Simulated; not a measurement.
# Fe5Gd, PBE: a self-consistent calculation at fixed positions

Program: an electronic-structure code (development build), plane waves with its own PAW datasets. The cell is strained, with displaced atoms. It was generated, and needn't be a real material.

## Input

Lengths are in Å, energies in eV and positions fractional. Keys for the starting density, mixing and convergence are left out.

```yaml
crystal:
  lattice:
    - [2.412925, 4.20455, -0.010364]
    - [-2.444297, 4.222663, 0.000741]
    - [-0.009277, -0.004641, 4.097605]
  atoms:
    - { symbol: Fe, position: [0.519824, 0.428903, 0.517643] }
    - { symbol: Fe, position: [0.492099, 0.032075, 0.450091] }
    - { symbol: Fe, position: [0.022763, 0.465995, 0.528505] }
    - { symbol: Fe, position: [0.278507, 0.394122, 0.036734] }
    - { symbol: Fe, position: [0.743457, 0.608987, 0.977388] }
    - { symbol: Gd, position: [0.042896, 0.990275, 0.029123] }
kpoints:
  mp_grid: { grid: [4, 4, 5], shift: [0.0, 0.5, 0.5] }
magnetization:
  spin_polarized: true
scf:
  occupations: { method: fermi_dirac, width: 0.0328 }
hamiltonian:
  pseudopotentials: { kind: paw }
  xc: pbe
basis:
  ecutwfc: 420
```

## Result

- Free energy: -31732.6096 eV per cell, -5288.7683 eV per atom (its zero depends on the PAW datasets)
- Energy extrapolated to zero smearing: -31732.5955 eV per cell
- Valence electrons: 98
- k-points at the start of the run: 40
- Spin: collinear
- Total spin moment of the cell: about 0.7 μB

Electrons near each atom are the smooth valence density's integral over a sphere (radii in Å: Fe 1.40, Gd 1.40). The spheres may overlap, only waves up to 11 Å⁻¹ are summed, and the values aren't ionic charges. The spin moments are the program's own, from other spheres that don't overlap.

| Atom | Electrons | Spin moment, μB |
|---|---|---|
| Fe 1 | 16.27 | 1.54 |
| Fe 2 | 16.25 | 1.59 |
| Fe 3 | 16.38 | 1.39 |
| Fe 4 | 16.38 | 1.57 |
| Fe 5 | 16.06 | 1.76 |
| Gd 6 | 16.00 | -6.94 |

Long-wave Fourier components of the smooth valence density, as the integral over the cell of the density times exp(-iG·r), in electrons:

| h k l | d, Å | Re | Im |
|---|---|---|---|
| 0 1 0 | 4.222 | -19.7 | -10.3 |
| 1 1 0 | 4.213 | -15.2 | 3.71 |
| 1 0 0 | 4.195 | -3.48 | -4.25 |
| 0 0 1 | 4.098 | 0.11 | -3.80 |
| 0 1 1 | 2.945 | 0.92 | 2.72 |
| 1 1 -1 | 2.941 | 5.58 | -6.79 |
| 1 0 -1 | 2.939 | 22.9 | -4.44 |
| 0 1 -1 | 2.936 | 5.41 | 17.9 |
| 1 1 1 | 2.934 | 12.5 | -4.68 |
| 1 0 1 | 2.924 | 13.4 | 1.26 |
| 1 2 0 | 2.439 | 20.1 | -3.53 |
| 1 -1 0 | 2.429 | 11.3 | -7.97 |
| 2 1 0 | 2.424 | 15.3 | -8.76 |
| 0 2 0 | 2.111 | 32.4 | 7.75 |

This state isn't known to be the ground state.
